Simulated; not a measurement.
# Ni2W2, PBE: a self-consistent calculation at fixed positions

Program: an electronic-structure code (development build), plane waves with its own PAW datasets. The cell is a known structure type with other elements put in, at an estimated volume. It was generated, and needn't be a real material.

## Input

Lengths are in Å, energies in eV and positions fractional. Keys for the starting density, mixing and convergence are left out.

```yaml
crystal:
  lattice:
    - [1.79563237, 3.11012325, 0.0]
    - [-1.79563237, 3.11012325, 0.0]
    - [0.0, 0.0, 4.33989081]
  atoms:
    - { symbol: Ni, position: [0.0, 0.0, 0.0] }
    - { symbol: Ni, position: [0.0, 0.0, 0.5] }
    - { symbol: W, position: [0.33333, 0.33334, 0.25] }
    - { symbol: W, position: [0.66666, 0.66667, 0.75] }
kpoints:
  mp_grid: { grid: [6, 6, 4], shift: [0.0, 0.0, 0.5] }
magnetization:
  spin_polarized: false
scf:
  occupations: { method: fermi_dirac }
  lower_state_search: "off"
hamiltonian:
  pseudopotentials: { kind: paw }
  xc: pbe
basis:
  ecutwfc: 420
```

## Result

- Free energy: -32444.4731 eV per cell, -8111.1183 eV per atom (its zero depends on the PAW datasets)
- Energy extrapolated to zero smearing: -32444.4189 eV per cell
- Valence electrons: 64
- k-points at the start of the run: 14
- Spin: not polarised

Electrons near each atom are the smooth valence density's integral over a sphere (radii in Å: Ni 1.38, W 1.40). The spheres may overlap, only waves up to 11 Å⁻¹ are summed, and the values aren't ionic charges.

| Atom | Electrons |
|---|---|
| Ni 1 | 19.38 |
| Ni 2 | 19.38 |
| W 3 | 12.90 |
| W 4 | 12.90 |

Long-wave Fourier components of the smooth valence density, as the integral over the cell of the density times exp(-iG·r), in electrons:

| h k l | d, Å | Re | Im |
|---|---|---|---|
| 0 1 0 | 3.110 | 20.0 | 0.00 |
| 1 0 0 | 3.110 | 20.0 | 0.00 |
| 1 1 0 | 3.110 | 20.0 | 0.00 |
| 0 1 1 | 2.528 | -10.1 | 0.00 |
| 0 1 -1 | 2.528 | 10.1 | 0.00 |
| 1 0 1 | 2.528 | -10.1 | 0.00 |
| 1 0 -1 | 2.528 | 10.1 | 0.00 |
| 1 1 1 | 2.528 | 10.1 | 0.00 |
| 1 1 -1 | 2.528 | -10.1 | 0.00 |
| 0 0 2 | 2.170 | 13.3 | 0.00 |
| 1 -1 0 | 1.796 | 24.9 | 0.00 |
| 2 1 0 | 1.796 | 24.9 | 0.00 |
| 1 2 0 | 1.796 | 24.9 | 0.00 |
| 0 1 2 | 1.780 | 21.7 | 0.00 |

This state isn't known to be the ground state. Spin polarisation was switched off, and a magnetic state may lie much lower.
